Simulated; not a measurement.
# Ag10Sr2, a composed functional: a self-consistent calculation at fixed positions

Program: an electronic-structure code (development build), plane waves with its own PAW datasets. The cell is strained, with displaced atoms. It was generated, and needn't be a real material.

## Input

Lengths are in Å, energies in eV and positions fractional. Keys for the starting density, mixing and convergence are left out.

```yaml
crystal:
  lattice:
    - [5.675276, 0.022863, 0.014571]
    - [-2.817838, 4.958173, 0.035739]
    - [0.023911, 0.081527, 9.292126]
  atoms:
    - { symbol: Ag, position: [0.478034, 0.991193, 0.249699] }
    - { symbol: Ag, position: [0.54792, 0.061164, 0.748733] }
    - { symbol: Ag, position: [0.553506, 0.564073, 0.26393] }
    - { symbol: Ag, position: [0.494279, 0.537804, 0.769946] }
    - { symbol: Ag, position: [0.037861, 0.517592, 0.239776] }
    - { symbol: Ag, position: [0.99606, 0.461557, 0.765151] }
    - { symbol: Sr, position: [0.947934, 0.927531, 0.026329] }
    - { symbol: Sr, position: [0.956197, 0.920886, 0.478298] }
    - { symbol: Ag, position: [0.309589, 0.666705, 0.030114] }
    - { symbol: Ag, position: [0.265734, 0.635116, 0.479171] }
    - { symbol: Ag, position: [0.689338, 0.367466, 0.997245] }
    - { symbol: Ag, position: [0.698124, 0.306287, 0.452936] }
kpoints:
  mp_grid: { grid: [4, 4, 2], shift: [0.0, 0.0, 0.0] }
magnetization:
  spin_polarized: false
scf:
  occupations: { method: fermi_dirac }
  lower_state_search: "off"
hamiltonian:
  pseudopotentials: { kind: paw }
  xc: { exchange: { rpw86: 0.21, pbe: 0.79 }, correlation: lyp }
basis:
  ecutwfc: 420
```

## Result

- Free energy: -83073.1991 eV per cell, -6922.7666 eV per atom (its zero depends on the PAW datasets)
- Energy extrapolated to zero smearing: -83073.1054 eV per cell
- Valence electrons: 210
- k-points at the start of the run: 20
- Spin: not polarised

Electrons near each atom are the smooth valence density's integral over a sphere (radii in Å: Ag 1.40, Sr 1.40). The spheres may overlap, only waves up to 11 Å⁻¹ are summed, and the values aren't ionic charges.

| Atom | Electrons |
|---|---|
| Ag 1 | 18.30 |
| Ag 2 | 18.11 |
| Ag 3 | 18.24 |
| Ag 4 | 18.08 |
| Ag 5 | 18.46 |
| Ag 6 | 18.18 |
| Sr 7 | 8.07 |
| Sr 8 | 8.05 |
| Ag 9 | 18.31 |
| Ag 10 | 18.20 |
| Ag 11 | 18.17 |
| Ag 12 | 18.25 |

Long-wave Fourier components of the smooth valence density, as its integral over the cell times exp(-iG·r), in electrons:

| h k l | d, Å | Re | Im |
|---|---|---|---|
| 0 0 1 | 9.291 | 4.03 | -13.5 |
| 0 1 0 | 4.969 | -54.1 | 8.45 |
| 1 0 0 | 4.945 | -36.3 | 7.36 |
| 1 -1 0 | 4.911 | -59.2 | 5.58 |
| 0 0 2 | 4.646 | -21.9 | 14.6 |
| 0 1 1 | 4.414 | 9.68 | 4.56 |
| 1 0 1 | 4.389 | -8.52 | 1.89 |
| 0 1 -1 | 4.350 | -21.2 | 2.64 |
| 1 -1 -1 | 4.350 | 7.73 | -6.81 |
| 1 0 -1 | 4.342 | 1.88 | 0.17 |
| 1 -1 1 | 4.334 | 0.35 | 1.82 |
| 0 1 2 | 3.423 | 14.6 | -7.19 |
| 1 0 2 | 3.408 | 11.2 | -7.77 |
| 1 -1 -2 | 3.382 | 0.50 | -7.84 |

This state isn't known to be the ground state.
